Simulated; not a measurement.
# Cu4Zn4, r2SCAN: a self-consistent calculation at fixed positions

Program: an electronic-structure code (development build), plane waves with its own PAW datasets. The cell is a slab in vacuum. It was generated, and needn't be a real material.

## Input

Lengths are in Å, energies in eV and positions fractional. Keys for the starting density, mixing and convergence are left out.

```yaml
crystal:
  lattice:
    - [2.992482, 0.0, 0.0]
    - [-0.011146, -3.003887, 0.0]
    - [0.0, 0.0, 27.43830442]
  atoms:
    - { symbol: Cu, position: [0.999075, 0.967392, 0.30978591] }
    - { symbol: Cu, position: [0.107827, 0.037618, 0.42604818] }
    - { symbol: Cu, position: [0.066768, 0.037602, 0.53700088] }
    - { symbol: Cu, position: [0.977573, 0.944539, 0.63505803] }
    - { symbol: Zn, position: [0.465374, 0.45713, 0.37789435] }
    - { symbol: Zn, position: [0.485975, 0.50563, 0.46851964] }
    - { symbol: Zn, position: [0.536081, 0.395726, 0.59805112] }
    - { symbol: Zn, position: [0.520743, 0.433863, 0.69021409] }
kpoints:
  mp_grid: { grid: [6, 6, 1], shift: [0.5, 0.0, 0.0] }
magnetization:
  spin_polarized: false
scf:
  occupations: { method: fermi_dirac }
  lower_state_search: "off"
hamiltonian:
  pseudopotentials: { kind: paw }
  xc: r2scan
efield:
  axis: 3
  dipole_correction: true
basis:
  ecutwfc: 500
```

## Result

- Free energy: -39824.1823 eV per cell, -4978.0228 eV per atom (its zero depends on the PAW datasets)
- Energy extrapolated to zero smearing: -39824.1476 eV per cell
- Valence electrons: 124
- k-points at the start of the run: 18
- Spin: not polarised

Electrons near each atom are the smooth valence density's integral over a sphere (radii in Å: Cu 1.40, Zn 1.40). The spheres may overlap, only waves up to 11 Å⁻¹ are summed, and the values aren't ionic charges.

| Atom | Electrons |
|---|---|
| Cu 1 | 18.08 |
| Cu 2 | 19.12 |
| Cu 3 | 18.42 |
| Cu 4 | 18.99 |
| Zn 5 | 11.54 |
| Zn 6 | 11.64 |
| Zn 7 | 11.78 |
| Zn 8 | 11.19 |

Long-wave Fourier components of the smooth valence density, as its integral over the cell times exp(-iG·r), in electrons:

| h k l | d, Å | Re | Im |
|---|---|---|---|
| 0 0 1 | 27.438 | -89.2 | -0.16 |
| 0 0 2 | 13.719 | 18.5 | -2.02 |
| 0 0 3 | 9.146 | 26.1 | 3.10 |
| 0 0 4 | 6.860 | -21.7 | 2.16 |
| 0 0 5 | 5.488 | -0.90 | -11.6 |
| 0 0 6 | 4.573 | 4.52 | 14.7 |
| 0 0 7 | 3.920 | 10.4 | -3.94 |
| 0 0 8 | 3.430 | -17.4 | -14.9 |
| 0 0 9 | 3.049 | 5.80 | 26.8 |
| 0 1 0 | 3.004 | 25.4 | -9.45 |
| 1 0 0 | 2.993 | 20.4 | -12.6 |
| 0 1 1 | 2.986 | -15.5 | -0.86 |
| 0 1 -1 | 2.986 | -21.2 | 18.5 |
| 1 0 1 | 2.975 | -21.7 | 2.94 |

This state isn't known to be the ground state.
